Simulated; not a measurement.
# Ti2Ge2Er2, PBE: a self-consistent calculation at fixed positions

Program: an electronic-structure code (development build), plane waves with its own PAW datasets. The cell matches entry 1532022 of the Crystallography Open Database, at 0.985 times its volume per atom.

## Input

Lengths are in Å, energies in eV and positions fractional. Keys for the starting density, mixing and convergence are left out.

```yaml
crystal:
  lattice:
    - [3.99031, 0.0, 0.0]
    - [0.0, 3.99031, 0.0]
    - [0.0, 0.0, 7.504565]
  atoms:
    - { symbol: Ti, position: [0.75, 0.25, 0.0] }
    - { symbol: Ti, position: [0.25, 0.75, 0.0] }
    - { symbol: Ge, position: [0.25, 0.25, 0.2491] }
    - { symbol: Ge, position: [0.75, 0.75, 0.7509] }
    - { symbol: Er, position: [0.25, 0.25, 0.6569] }
    - { symbol: Er, position: [0.75, 0.75, 0.3431] }
kpoints:
  mp_grid: { grid: [5, 5, 3], shift: [0.5, 0.5, 0.5] }
magnetization:
  spin_polarized: false
scf:
  occupations: { method: fermi_dirac }
  lower_state_search: "off"
hamiltonian:
  pseudopotentials: { kind: paw }
  xc: pbe
basis:
  ecutwfc: 420
```

## Result

- Free energy: -37765.0764 eV per cell, -6294.1794 eV per atom (its zero depends on the PAW datasets)
- Energy extrapolated to zero smearing: -37764.4802 eV per cell
- Valence electrons: 96
- k-points at the start of the run: 12
- Spin: not polarised

Electrons near each atom are the smooth valence density's integral over a sphere (radii in Å: Ti 1.40, Ge 1.40, Er 1.40). The spheres may overlap, only waves up to 11 Å⁻¹ are summed, and the values aren't ionic charges.

| Atom | Electrons |
|---|---|
| Ti 1 | 10.97 |
| Ti 2 | 10.97 |
| Ge 3 | 13.23 |
| Ge 4 | 13.23 |
| Er 5 | 20.06 |
| Er 6 | 20.06 |

Long-wave Fourier components of the smooth valence density, as its integral over the cell times exp(-iG·r), in electrons:

| h k l | d, Å | Re | Im |
|---|---|---|---|
| 0 0 1 | 7.505 | -0.31 | 0.00 |
| 0 0 2 | 3.752 | -17.8 | 0.00 |
| 0 1 1 | 3.523 | 5.48 | 0.00 |
| 0 1 -1 | 3.523 | -5.48 | 0.00 |
| 1 0 1 | 3.523 | 5.48 | 0.00 |
| 1 0 -1 | 3.523 | -5.48 | 0.00 |
| 1 1 0 | 2.822 | -32.9 | 0.00 |
| 1 -1 0 | 2.822 | 32.9 | 0.00 |
| 0 1 2 | 2.733 | -25.2 | 0.00 |
| 0 1 -2 | 2.733 | 25.2 | 0.00 |
| 1 0 2 | 2.733 | -25.2 | 0.00 |
| 1 0 -2 | 2.733 | 25.2 | 0.00 |
| 1 1 1 | 2.641 | 27.6 | 0.00 |
| 1 1 -1 | 2.641 | 27.6 | 0.00 |

This state isn't known to be the ground state.
